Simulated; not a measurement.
# Si4Nd4Ir4, r2SCAN: a self-consistent calculation at fixed positions

Program: an electronic-structure code (development build), plane waves with its own PAW datasets. The cell is a known structure type with other elements put in, at an estimated volume. It was generated, and needn't be a real material.

## Input

Lengths are in Å, energies in eV and positions fractional. Keys for the starting density, mixing and convergence are left out.

```yaml
crystal:
  lattice:
    - [6.829438, 0.0, 0.0]
    - [0.0, 4.239328, 0.0]
    - [0.0, 0.0, 7.603277]
  atoms:
    - { symbol: Si, position: [0.2055, 0.25, 0.1152] }
    - { symbol: Si, position: [0.2945, 0.75, 0.6152] }
    - { symbol: Si, position: [0.7055, 0.25, 0.3848] }
    - { symbol: Si, position: [0.7945, 0.75, 0.8848] }
    - { symbol: Nd, position: [0.99205, 0.25, 0.68639] }
    - { symbol: Nd, position: [0.50795, 0.75, 0.18639] }
    - { symbol: Nd, position: [0.49205, 0.25, 0.81361] }
    - { symbol: Nd, position: [0.00795, 0.75, 0.31361] }
    - { symbol: Ir, position: [0.34184, 0.25, 0.43741] }
    - { symbol: Ir, position: [0.15816, 0.75, 0.93741] }
    - { symbol: Ir, position: [0.84184, 0.25, 0.06259] }
    - { symbol: Ir, position: [0.65816, 0.75, 0.56259] }
kpoints:
  mp_grid: { grid: [3, 4, 3], shift: [0.0, 0.5, 0.5] }
magnetization:
  spin_polarized: false
scf:
  occupations: { method: fermi_dirac }
  lower_state_search: standard
hamiltonian:
  pseudopotentials: { kind: paw }
  xc: r2scan
basis:
  ecutwfc: 500
```

## Result

- Free energy: -79732.9606 eV per cell, -6644.4134 eV per atom (its zero depends on the PAW datasets)
- Energy extrapolated to zero smearing: -79732.3110 eV per cell
- Valence electrons: 140
- k-points at the start of the run: 8
- Spin: not polarised

Electrons near each atom are the smooth valence density's integral over a sphere (radii in Å: Si 1.40, Nd 1.40, Ir 1.40). The spheres may overlap, only waves up to 11 Å⁻¹ are summed, and the values aren't ionic charges.

| Atom | Electrons |
|---|---|
| Si 1 | 3.67 |
| Si 2 | 3.67 |
| Si 3 | 3.67 |
| Si 4 | 3.67 |
| Nd 5 | 11.66 |
| Nd 6 | 11.66 |
| Nd 7 | 11.66 |
| Nd 8 | 11.66 |
| Ir 9 | 16.10 |
| Ir 10 | 16.10 |
| Ir 11 | 16.10 |
| Ir 12 | 16.10 |

Long-wave Fourier components of the smooth valence density, as the integral over the cell of the density times exp(-iG·r), in electrons:

| h k l | d, Å | Re | Im |
|---|---|---|---|
| 1 0 1 | 5.081 | 14.2 | 0.00 |
| 1 0 -1 | 5.081 | 14.2 | 0.00 |
| 0 0 2 | 3.802 | 11.5 | 0.00 |
| 0 1 1 | 3.703 | 7.39 | 0.00 |
| 0 1 -1 | 3.703 | -7.39 | 0.00 |
| 2 0 0 | 3.415 | 6.80 | 0.00 |
| 1 0 2 | 3.322 | 21.7 | 0.00 |
| 1 0 -2 | 3.322 | -21.7 | 0.00 |
| 1 1 1 | 3.255 | 29.0 | 0.00 |
| 1 1 -1 | 3.255 | 29.0 | 0.00 |
| 1 -1 1 | 3.255 | -29.0 | 0.00 |
| 1 -1 -1 | 3.255 | -29.0 | 0.00 |
| 2 0 1 | 3.115 | 10.3 | 0.00 |
| 2 0 -1 | 3.115 | -10.3 | 0.00 |

This state isn't known to be the ground state. Spin polarisation was switched off, and a magnetic state may lie much lower.
